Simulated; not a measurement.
# O8Li2Pd2P2, RPBE: a self-consistent calculation at fixed positions

Program: an electronic-structure code (development build), plane waves with its own PAW datasets. The cell is a known structure type with other elements put in, at an estimated volume. It was generated, and needn't be a real material.

## Input

Lengths are in Å, energies in eV and positions fractional. Keys for the starting density, mixing and convergence are left out.

```yaml
crystal:
  lattice:
    - [2.839177, 4.244371, 0.0]
    - [2.839177, -4.244371, 0.0]
    - [0.0, 0.0, -6.331524]
  atoms:
    - { symbol: O, position: [0.695, 0.761, 0.75] }
    - { symbol: O, position: [0.305, 0.239, 0.25] }
    - { symbol: O, position: [0.761, 0.695, 0.25] }
    - { symbol: O, position: [0.239, 0.305, 0.75] }
    - { symbol: Li, position: [0.676, 0.324, 0.75] }
    - { symbol: Li, position: [0.324, 0.676, 0.25] }
    - { symbol: Pd, position: [0.0, 0.0, 0.0] }
    - { symbol: Pd, position: [0.0, 0.0, 0.5] }
    - { symbol: P, position: [0.3504, 0.6496, 0.75] }
    - { symbol: P, position: [0.6496, 0.3504, 0.25] }
    - { symbol: O, position: [0.247, 0.753, 0.957] }
    - { symbol: O, position: [0.753, 0.247, 0.457] }
    - { symbol: O, position: [0.753, 0.247, 0.043] }
    - { symbol: O, position: [0.247, 0.753, 0.543] }
kpoints:
  mp_grid: { grid: [4, 4, 3], shift: [0.5, 0.5, 0.5] }
magnetization:
  spin_polarized: false
scf:
  occupations: { method: fermi_dirac }
  lower_state_search: "off"
hamiltonian:
  pseudopotentials: { kind: paw }
  xc: rpbe
basis:
  ecutwfc: 420
```

## Result

- Free energy: -20445.2139 eV per cell, -1460.3724 eV per atom (its zero depends on the PAW datasets)
- Energy extrapolated to zero smearing: -20445.1024 eV per cell
- Valence electrons: 100
- k-points at the start of the run: 12
- Spin: not polarised

Electrons near each atom are the smooth valence density's integral over a sphere (radii in Å: O 0.95, Li 1.40, Pd 1.40, P 1.39). The spheres may overlap, only waves up to 11 Å⁻¹ are summed, and the values aren't ionic charges.

| Atom | Electrons |
|---|---|
| O 1 | 5.79 |
| O 2 | 5.79 |
| O 3 | 5.79 |
| O 4 | 5.79 |
| Li 5 | 3.13 |
| Li 6 | 3.13 |
| Pd 7 | 17.20 |
| Pd 8 | 17.20 |
| P 9 | 8.55 |
| P 10 | 8.55 |
| O 11 | 5.86 |
| O 12 | 5.86 |
| O 13 | 5.86 |
| O 14 | 5.86 |

Long-wave Fourier components of the smooth valence density, as its integral over the cell times exp(-iG·r), in electrons:

| h k l | d, Å | Re | Im |
|---|---|---|---|
| 0 1 0 | 4.720 | 21.4 | 0.00 |
| 1 0 0 | 4.720 | 21.4 | 0.00 |
| 1 -1 0 | 4.244 | 22.3 | 0.00 |
| 0 1 1 | 3.784 | -5.98 | 0.00 |
| 0 1 -1 | 3.784 | 5.98 | 0.00 |
| 1 0 1 | 3.784 | 5.98 | 0.00 |
| 1 0 -1 | 3.784 | -5.98 | 0.00 |
| 1 -1 1 | 3.526 | -8.35 | 0.00 |
| 1 -1 -1 | 3.526 | 8.35 | 0.00 |
| 0 0 2 | 3.166 | 14.5 | 0.00 |
| 1 1 0 | 2.839 | 29.0 | 0.00 |
| 0 1 2 | 2.629 | 26.0 | 0.00 |
| 0 1 -2 | 2.629 | 26.0 | 0.00 |
| 1 0 2 | 2.629 | 26.0 | 0.00 |

This state isn't known to be the ground state.
